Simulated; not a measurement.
# LuSb, r2SCANh: a self-consistent calculation at fixed positions

Program: an electronic-structure code (development build), plane waves with its own PAW datasets. The cell is a known structure type with other elements put in, at an estimated volume. It was generated, and needn't be a real material.

## Input

Lengths are in Å, energies in eV and positions fractional. Keys for the starting density, mixing and convergence are left out.

```yaml
crystal:
  lattice:
    - [0.0, 3.011814, 3.011814]
    - [3.011814, 0.0, 3.011814]
    - [3.011814, 3.011814, 0.0]
  atoms:
    - { symbol: Lu, position: [0.5, 0.5, 0.5] }
    - { symbol: Sb, position: [0.0, 0.0, 0.0] }
kpoints:
  mp_grid: { grid: [3, 3, 3], shift: [0, 0, 0] }
magnetization:
  spin_polarized: false
scf:
  occupations: { method: fermi_dirac }
hamiltonian:
  pseudopotentials: { kind: paw }
  xc: r2scanh
basis:
  ecutwfc: 500
```

## Result

The hybrid ran on the mesh above. Its free energy and density were then corrected to a 5×5×5 mesh, by adding the change that an r2SCAN run showed between the two meshes.

- Free energy: -21243.3891 eV per cell, -10621.6945 eV per atom (its zero depends on the PAW datasets)
- Valence electrons: 40
- k-points at the start of the run: 4
- Spin: not polarised

Electrons near each atom are the smooth valence density's integral over a sphere (radii in Å: Lu 1.40, Sb 1.40). The spheres may overlap, only waves up to 11 Å⁻¹ are summed, and the values aren't ionic charges.

| Atom | Electrons |
|---|---|
| Lu 1 | 22.81 |
| Sb 2 | 13.40 |

Long-wave Fourier components of the smooth valence density, as its integral over the cell times exp(-iG·r), in electrons:

| h k l | d, Å | Re | Im |
|---|---|---|---|
| 1 1 1 | 3.478 | -8.47 | 0.00 |
| 0 0 1 | 3.478 | -8.47 | 0.00 |
| 0 1 0 | 3.478 | -8.47 | 0.00 |
| 1 0 0 | 3.478 | -8.47 | 0.00 |
| 0 1 1 | 3.012 | 26.1 | 0.00 |
| 1 0 1 | 3.012 | 26.1 | 0.00 |
| 1 1 0 | 3.012 | 26.1 | 0.00 |
| 1 1 2 | 2.130 | 19.6 | 0.00 |
| 1 2 1 | 2.130 | 19.6 | 0.00 |
| 1 -1 0 | 2.130 | 19.6 | 0.00 |
| 2 1 1 | 2.130 | 19.6 | 0.00 |
| 0 1 -1 | 2.130 | 19.6 | 0.00 |
| 1 0 -1 | 2.130 | 19.6 | 0.00 |
| 2 2 1 | 1.816 | -6.24 | 0.00 |

This state isn't known to be the ground state.
